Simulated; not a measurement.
# K2CaOsF6, a composed functional: a self-consistent calculation at fixed positions

Program: an electronic-structure code (development build), plane waves with its own PAW datasets. The cell is a known structure type with other elements put in, at an estimated volume. It was generated, and needn't be a real material.

## Input

Lengths are in Å, energies in eV and positions fractional. Keys for the starting density, mixing and convergence are left out.

```yaml
crystal:
  lattice:
    - [0.0, 4.332491, 4.332491]
    - [4.332491, 0.0, 4.332491]
    - [4.332491, 4.332491, 0.0]
  atoms:
    - { symbol: K, position: [0.25, 0.25, 0.25] }
    - { symbol: K, position: [0.75, 0.75, 0.75] }
    - { symbol: Ca, position: [0.5, 0.5, 0.5] }
    - { symbol: Os, position: [0.0, 0.0, 0.0] }
    - { symbol: F, position: [0.767, 0.233, 0.233] }
    - { symbol: F, position: [0.233, 0.767, 0.233] }
    - { symbol: F, position: [0.233, 0.767, 0.767] }
    - { symbol: F, position: [0.767, 0.233, 0.767] }
    - { symbol: F, position: [0.233, 0.233, 0.767] }
    - { symbol: F, position: [0.767, 0.767, 0.233] }
kpoints:
  mp_grid: { grid: [2, 2, 2], shift: [0, 0, 0] }
magnetization:
  spin_polarized: false
scf:
  occupations: { method: fermi_dirac }
hamiltonian:
  pseudopotentials: { kind: paw }
  xc:
    exchange: pbe
    correlation: pbe
    exx: { coeff: 0.48, omega: 0.242 }
basis:
  ecutwfc: 420
```

## Result

The hybrid ran on the mesh above. Its free energy and density were then corrected to a 4×4×4 mesh, by adding the change that a PBE run showed between the two meshes.

- Free energy: -21140.9653 eV per cell, -2114.0965 eV per atom (its zero depends on the PAW datasets)
- Valence electrons: 86
- k-points at the start of the run: 3
- Spin: not polarised

Electrons near each atom are the smooth valence density's integral over a sphere (radii in Å: K 1.40, Ca 1.40, Os 1.40, F 0.96). The spheres may overlap, only waves up to 11 Å⁻¹ are summed, and the values aren't ionic charges.

| Atom | Electrons |
|---|---|
| K 1 | 7.78 |
| K 2 | 7.78 |
| Ca 3 | 8.43 |
| Os 4 | 15.32 |
| F 5 | 6.82 |
| F 6 | 6.82 |
| F 7 | 6.82 |
| F 8 | 6.82 |
| F 9 | 6.82 |
| F 10 | 6.82 |

Long-wave Fourier components of the smooth valence density, as its integral over the cell times exp(-iG·r), in electrons:

| h k l | d, Å | Re | Im |
|---|---|---|---|
| 0 0 1 | 5.003 | 9.42 | 0.00 |
| 0 1 0 | 5.003 | 9.42 | 0.00 |
| 1 0 0 | 5.003 | 9.42 | 0.00 |
| 1 1 1 | 5.003 | 9.42 | 0.00 |
| 0 1 1 | 4.332 | 19.1 | 0.00 |
| 1 0 1 | 4.332 | 19.1 | 0.00 |
| 1 1 0 | 4.332 | 19.1 | 0.00 |
| 0 1 -1 | 3.063 | 14.5 | 0.00 |
| 1 0 -1 | 3.063 | 14.5 | 0.00 |
| 1 1 2 | 3.063 | 14.5 | 0.00 |
| 1 -1 0 | 3.063 | 14.5 | 0.00 |
| 1 2 1 | 3.063 | 14.5 | 0.00 |
| 2 1 1 | 3.063 | 14.5 | 0.00 |
| 0 1 2 | 2.613 | 1.84 | 0.00 |

This state isn't known to be the ground state.
